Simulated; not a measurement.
# Sn4Gd4Ni4, PBE: a self-consistent calculation at fixed positions

Program: an electronic-structure code (development build), plane waves with its own PAW datasets. The cell is strained, with displaced atoms. It was generated, and needn't be a real material.

## Input

Lengths are in Å, energies in eV and positions fractional. Keys for the starting density, mixing and convergence are left out.

```yaml
crystal:
  lattice:
    - [7.424354, 0.00729, 0.02891]
    - [0.004513, 4.585683, -0.005693]
    - [0.030692, -0.009763, 7.876739]
  atoms:
    - { symbol: Sn, position: [0.338503, 0.237917, 0.37421] }
    - { symbol: Sn, position: [0.210409, 0.772264, 0.900299] }
    - { symbol: Sn, position: [0.821664, 0.197048, 0.092094] }
    - { symbol: Sn, position: [0.68394, 0.758096, 0.600795] }
    - { symbol: Gd, position: [0.025331, 0.221811, 0.740187] }
    - { symbol: Gd, position: [0.499537, 0.737681, 0.196809] }
    - { symbol: Gd, position: [0.526675, 0.27747, 0.776984] }
    - { symbol: Gd, position: [0.9436, 0.785935, 0.290805] }
    - { symbol: Ni, position: [0.209541, 0.235767, 0.109147] }
    - { symbol: Ni, position: [0.286442, 0.79198, 0.586054] }
    - { symbol: Ni, position: [0.704316, 0.209288, 0.436778] }
    - { symbol: Ni, position: [0.795456, 0.737969, 0.916675] }
kpoints:
  mp_grid: { grid: [3, 4, 3], shift: [0.0, 0.0, 0.5] }
magnetization:
  spin_polarized: false
scf:
  occupations: { method: fermi_dirac }
  lower_state_search: "off"
hamiltonian:
  pseudopotentials: { kind: paw }
  xc: pbe
basis:
  ecutwfc: 420
```

## Result

- Free energy: -84760.8524 eV per cell, -7063.4044 eV per atom (its zero depends on the PAW datasets)
- Energy extrapolated to zero smearing: -84759.1335 eV per cell
- Valence electrons: 200
- k-points at the start of the run: 19
- Spin: not polarised

Electrons near each atom are the smooth valence density's integral over a sphere (radii in Å: Sn 1.40, Gd 1.40, Ni 1.38). The spheres may overlap, only waves up to 11 Å⁻¹ are summed, and the values aren't ionic charges.

| Atom | Electrons |
|---|---|
| Sn 1 | 12.46 |
| Sn 2 | 12.44 |
| Sn 3 | 12.48 |
| Sn 4 | 12.47 |
| Gd 5 | 15.86 |
| Gd 6 | 15.89 |
| Gd 7 | 15.87 |
| Gd 8 | 15.92 |
| Ni 9 | 17.59 |
| Ni 10 | 17.43 |
| Ni 11 | 17.58 |
| Ni 12 | 17.53 |

Long-wave Fourier components of the smooth valence density, as its integral over the cell times exp(-iG·r), in electrons:

| h k l | d, Å | Re | Im |
|---|---|---|---|
| 0 0 1 | 7.877 | 2.34 | 0.06 |
| 1 0 0 | 7.424 | -3.74 | 5.27 |
| 1 0 1 | 5.424 | 17.8 | -1.40 |
| 1 0 -1 | 5.382 | 17.3 | -3.04 |
| 0 1 0 | 4.586 | 17.0 | 0.53 |
| 0 1 -1 | 3.967 | -0.22 | 5.04 |
| 0 1 1 | 3.959 | -10.9 | -2.73 |
| 0 0 2 | 3.938 | -7.59 | -2.51 |
| 1 1 0 | 3.905 | 2.80 | -1.11 |
| 1 -1 0 | 3.898 | 11.7 | -0.68 |
| 2 0 0 | 3.712 | -31.8 | 3.98 |
| 1 -1 1 | 3.502 | 28.7 | -4.12 |
| 1 1 1 | 3.501 | -9.65 | 2.23 |
| 1 1 -1 | 3.496 | -23.1 | -16.0 |

This state isn't known to be the ground state.
